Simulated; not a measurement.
# O6Ge2Cu2, r2SCAN with spin-orbit coupling: a self-consistent calculation at fixed positions

Program: an electronic-structure code (development build), plane waves with its own PAW datasets. The cell is strained, with displaced atoms. It was generated, and needn't be a real material.

## Input

Lengths are in Å, energies in eV and positions fractional. Keys for the starting density, mixing and convergence are left out.

```yaml
crystal:
  lattice:
    - [4.764779, -0.003932, 0.003243]
    - [-0.006962, 8.422789, -0.015453]
    - [0.001979, -0.005327, 2.912641]
  atoms:
    - { symbol: O, position: [0.790729, 0.151015, 0.491063] }
    - { symbol: O, position: [0.200452, 0.649562, 0.491185] }
    - { symbol: O, position: [0.284655, 0.008244, 0.007658] }
    - { symbol: O, position: [0.683734, 0.495465, 0.973367] }
    - { symbol: Ge, position: [0.056766, 0.01517, 0.530876] }
    - { symbol: Ge, position: [0.933585, 0.502597, 0.570538] }
    - { symbol: Cu, position: [0.503488, 0.228885, 0.017593] }
    - { symbol: Cu, position: [0.510234, 0.749153, 0.981572] }
    - { symbol: O, position: [0.81497, 0.865586, 0.486403] }
    - { symbol: O, position: [0.184911, 0.349817, 0.52349] }
kpoints:
  mp_grid: { grid: [4, 2, 6], shift: [0.0, 0.0, 0.5] }
magnetization:
  noncollinear: true
  spin_orbit: true
scf:
  occupations: { method: methfessel_paxton, width: 0.0264 }
hamiltonian:
  pseudopotentials: { kind: paw_fr }
  xc: r2scan
basis:
  ecutwfc: 500
```

## Result

- Free energy: -25262.6466 eV per cell, -2526.2647 eV per atom (its zero depends on the PAW datasets)
- Energy extrapolated to zero smearing: -25262.6464 eV per cell
- Valence electrons: 102
- k-points at the start of the run: 24
- Spin: spinor wavefunctions, with every site's spin moment under 0.01 μB

Electrons near each atom are the smooth valence density's integral over a sphere (radii in Å: O 0.95, Ge 1.40, Cu 1.40). The spheres may overlap, only waves up to 11 Å⁻¹ are summed, and the values aren't ionic charges.

| Atom | Electrons |
|---|---|
| O 1 | 5.73 |
| O 2 | 5.62 |
| O 3 | 5.79 |
| O 4 | 5.77 |
| Ge 5 | 14.93 |
| Ge 6 | 14.55 |
| Cu 7 | 18.27 |
| Cu 8 | 18.07 |
| O 9 | 5.69 |
| O 10 | 5.62 |

Long-wave Fourier components of the smooth valence density, as the integral over the cell of the density times exp(-iG·r), in electrons:

| h k l | d, Å | Re | Im |
|---|---|---|---|
| 0 1 0 | 8.423 | 2.62 | -1.71 |
| 1 0 0 | 4.765 | -8.16 | 1.86 |
| 0 2 0 | 4.211 | -5.34 | -6.83 |
| 1 -1 0 | 4.150 | -0.27 | -5.24 |
| 1 1 0 | 4.144 | -1.48 | -6.66 |
| 1 -2 0 | 3.158 | 43.5 | -3.38 |
| 1 2 0 | 3.153 | 41.0 | 2.99 |
| 0 0 1 | 2.913 | 2.18 | 6.20 |
| 0 3 0 | 2.808 | -5.13 | -3.01 |
| 0 1 -1 | 2.756 | 3.10 | 4.64 |
| 0 1 1 | 2.750 | -1.44 | -3.12 |
| 1 0 1 | 2.487 | -49.8 | 5.04 |
| 1 0 -1 | 2.484 | -47.8 | -4.02 |
| 1 -3 0 | 2.421 | 7.41 | -26.3 |

A later search on this cell and these settings reached a lower state, so the state above isn't the ground state.
